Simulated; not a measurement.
# LaCo2B2, PBE: a self-consistent calculation at fixed positions

Program: an electronic-structure code (development build), plane waves with its own PAW datasets. The cell is strained, with displaced atoms. It was generated, and needn't be a real material.

## Input

Lengths are in Å, energies in eV and positions fractional. Keys for the starting density, mixing and convergence are left out.

```yaml
crystal:
  lattice:
    - [0.042428, 3.7462, -0.0756]
    - [3.684423, 0.042428, -5.4e-05]
    - [1.863503, 2.001104, -5.342693]
  atoms:
    - { symbol: La, position: [0.988874, 0.000939, 0.023598] }
    - { symbol: Co, position: [0.705306, 0.308458, 0.510694] }
    - { symbol: Co, position: [0.220209, 0.731521, 0.543728] }
    - { symbol: B, position: [0.411636, 0.44405, 0.255551] }
    - { symbol: B, position: [0.627588, 0.671203, 0.681519] }
kpoints:
  mp_grid: { grid: [5, 5, 4], shift: [0.5, 0.0, 0.0] }
magnetization:
  spin_polarized: false
scf:
  occupations: { method: fermi_dirac }
  lower_state_search: "off"
hamiltonian:
  pseudopotentials: { kind: paw }
  xc: pbe
basis:
  ecutwfc: 420
```

## Result

- Free energy: -16814.6953 eV per cell, -3362.9391 eV per atom (its zero depends on the PAW datasets)
- Energy extrapolated to zero smearing: -16814.6391 eV per cell
- Valence electrons: 51
- k-points at the start of the run: 51
- Spin: not polarised

Electrons near each atom are the smooth valence density's integral over a sphere (radii in Å: La 1.40, Co 1.39, B 1.15). The spheres may overlap, only waves up to 11 Å⁻¹ are summed, and the values aren't ionic charges.

| Atom | Electrons |
|---|---|
| La 1 | 8.26 |
| Co 2 | 17.06 |
| Co 3 | 17.01 |
| B 4 | 2.54 |
| B 5 | 2.97 |

Long-wave Fourier components of the smooth valence density, as its integral over the cell times exp(-iG·r), in electrons:

| h k l | d, Å | Re | Im |
|---|---|---|---|
| 0 0 1 | 5.302 | -23.5 | 3.84 |
| 1 0 1 | 3.575 | 7.83 | -0.25 |
| 1 0 0 | 3.486 | 1.16 | 0.40 |
| 0 1 0 | 3.480 | -3.84 | 1.73 |
| 0 1 1 | 3.479 | 7.01 | -1.59 |
| 1 1 1 | 2.656 | -18.3 | 0.62 |
| 0 0 2 | 2.651 | 22.7 | -9.47 |
| 1 0 2 | 2.623 | -0.91 | 0.53 |
| 1 -1 0 | 2.596 | -15.7 | -7.12 |
| 0 1 -1 | 2.551 | 12.0 | -0.09 |
| 0 1 2 | 2.550 | 3.92 | -0.39 |
| 1 0 -1 | 2.520 | 2.96 | -0.39 |
| 1 1 2 | 2.402 | 22.8 | -5.60 |
| 1 -1 1 | 2.358 | 21.7 | 3.45 |

This state isn't known to be the ground state.
